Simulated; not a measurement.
# Eu8F16, a composed functional: a self-consistent calculation at fixed positions

Program: an electronic-structure code (development build), plane waves with its own PAW datasets. The cell is strained, with displaced atoms. It was generated, and needn't be a real material.

## Input

Lengths are in Å, energies in eV and positions fractional. Keys for the starting density, mixing and convergence are left out.

```yaml
crystal:
  lattice:
    - [0.014929, 5.820502, 5.793499]
    - [8.598265, 0.028334, 2.890809]
    - [5.728337, -0.00847, -5.7701]
  atoms:
    - { symbol: Eu, position: [0.99045, 0.994193, 0.016482] }
    - { symbol: Eu, position: [0.498257, 0.000887, 0.015917] }
    - { symbol: Eu, position: [0.988238, 0.017184, 0.483294] }
    - { symbol: Eu, position: [0.005789, 0.507849, 0.264985] }
    - { symbol: Eu, position: [0.478601, 0.016476, 0.473642] }
    - { symbol: Eu, position: [0.490895, 0.494479, 0.25786] }
    - { symbol: Eu, position: [0.009051, 0.488243, 0.762869] }
    - { symbol: Eu, position: [0.511724, 0.508425, 0.746406] }
    - { symbol: F, position: [0.281994, 0.115147, 0.069859] }
    - { symbol: F, position: [0.746192, 0.121597, 0.073202] }
    - { symbol: F, position: [0.234928, 0.128392, 0.559045] }
    - { symbol: F, position: [0.272942, 0.612982, 0.345644] }
    - { symbol: F, position: [0.751901, 0.104328, 0.574707] }
    - { symbol: F, position: [0.74624, 0.636129, 0.297367] }
    - { symbol: F, position: [0.254278, 0.617695, 0.824436] }
    - { symbol: F, position: [0.736427, 0.636828, 0.799958] }
    - { symbol: F, position: [0.78083, 0.346637, 0.227955] }
    - { symbol: F, position: [0.232993, 0.38829, 0.1579] }
    - { symbol: F, position: [0.746069, 0.384714, 0.692319] }
    - { symbol: F, position: [0.739167, 0.886074, 0.424068] }
    - { symbol: F, position: [0.240151, 0.368115, 0.67393] }
    - { symbol: F, position: [0.262348, 0.871119, 0.446136] }
    - { symbol: F, position: [0.764508, 0.870885, 0.966019] }
    - { symbol: F, position: [0.261566, 0.869903, 0.937727] }
kpoints:
  mp_grid: { grid: [3, 3, 4], shift: [0.0, 0.0, 0.0] }
magnetization:
  spin_polarized: false
scf:
  occupations: { method: fermi_dirac }
  lower_state_search: "off"
hamiltonian:
  pseudopotentials: { kind: paw }
  xc: { exchange: b88, correlation: lyp }
basis:
  ecutwfc: 420
```

## Result

- Free energy: -83266.5194 eV per cell, -3469.4383 eV per atom (its zero depends on the PAW datasets)
- Energy extrapolated to zero smearing: -83265.0099 eV per cell
- Valence electrons: 248
- k-points at the start of the run: 19
- Spin: not polarised

Electrons near each atom are the smooth valence density's integral over a sphere (radii in Å: Eu 1.40, F 0.96). The spheres may overlap, only waves up to 11 Å⁻¹ are summed, and the values aren't ionic charges.

| Atom | Electrons |
|---|---|
| Eu 1 | 14.82 |
| Eu 2 | 14.88 |
| Eu 3 | 14.86 |
| Eu 4 | 14.84 |
| Eu 5 | 14.82 |
| Eu 6 | 14.80 |
| Eu 7 | 14.82 |
| Eu 8 | 14.85 |
| F 9 | 6.77 |
| F 10 | 6.74 |
| F 11 | 6.73 |
| F 12 | 6.75 |
| F 13 | 6.72 |
| F 14 | 6.73 |
| F 15 | 6.71 |
| F 16 | 6.72 |
| F 17 | 6.74 |
| F 18 | 6.74 |
| F 19 | 6.73 |
| F 20 | 6.73 |
| F 21 | 6.74 |
| F 22 | 6.74 |
| F 23 | 6.73 |
| F 24 | 6.71 |

Long-wave Fourier components of the smooth valence density, as its integral over the cell times exp(-iG·r), in electrons:

| h k l | d, Å | Re | Im |
|---|---|---|---|
| 1 0 -1 | 6.970 | -0.60 | 0.78 |
| 0 1 1 | 6.926 | 1.94 | -4.59 |
| 1 1 0 | 6.687 | -2.17 | 0.89 |
| 0 1 0 | 6.637 | 1.35 | -1.93 |
| 1 0 0 | 5.800 | -1.12 | -1.10 |
| 0 0 1 | 5.292 | -2.25 | -7.70 |
| 1 -1 -1 | 5.285 | -2.32 | -2.98 |
| 1 1 -1 | 4.438 | -8.01 | 2.55 |
| 0 2 1 | 4.411 | -2.55 | 1.47 |
| 1 2 0 | 4.069 | -0.23 | 2.01 |
| 1 -1 -2 | 4.065 | -0.45 | 9.53 |
| 2 0 -1 | 3.925 | -7.97 | 5.68 |
| 2 1 -1 | 3.921 | 6.81 | 7.47 |
| 1 1 1 | 3.912 | 1.36 | 6.16 |

This state isn't known to be the ground state.
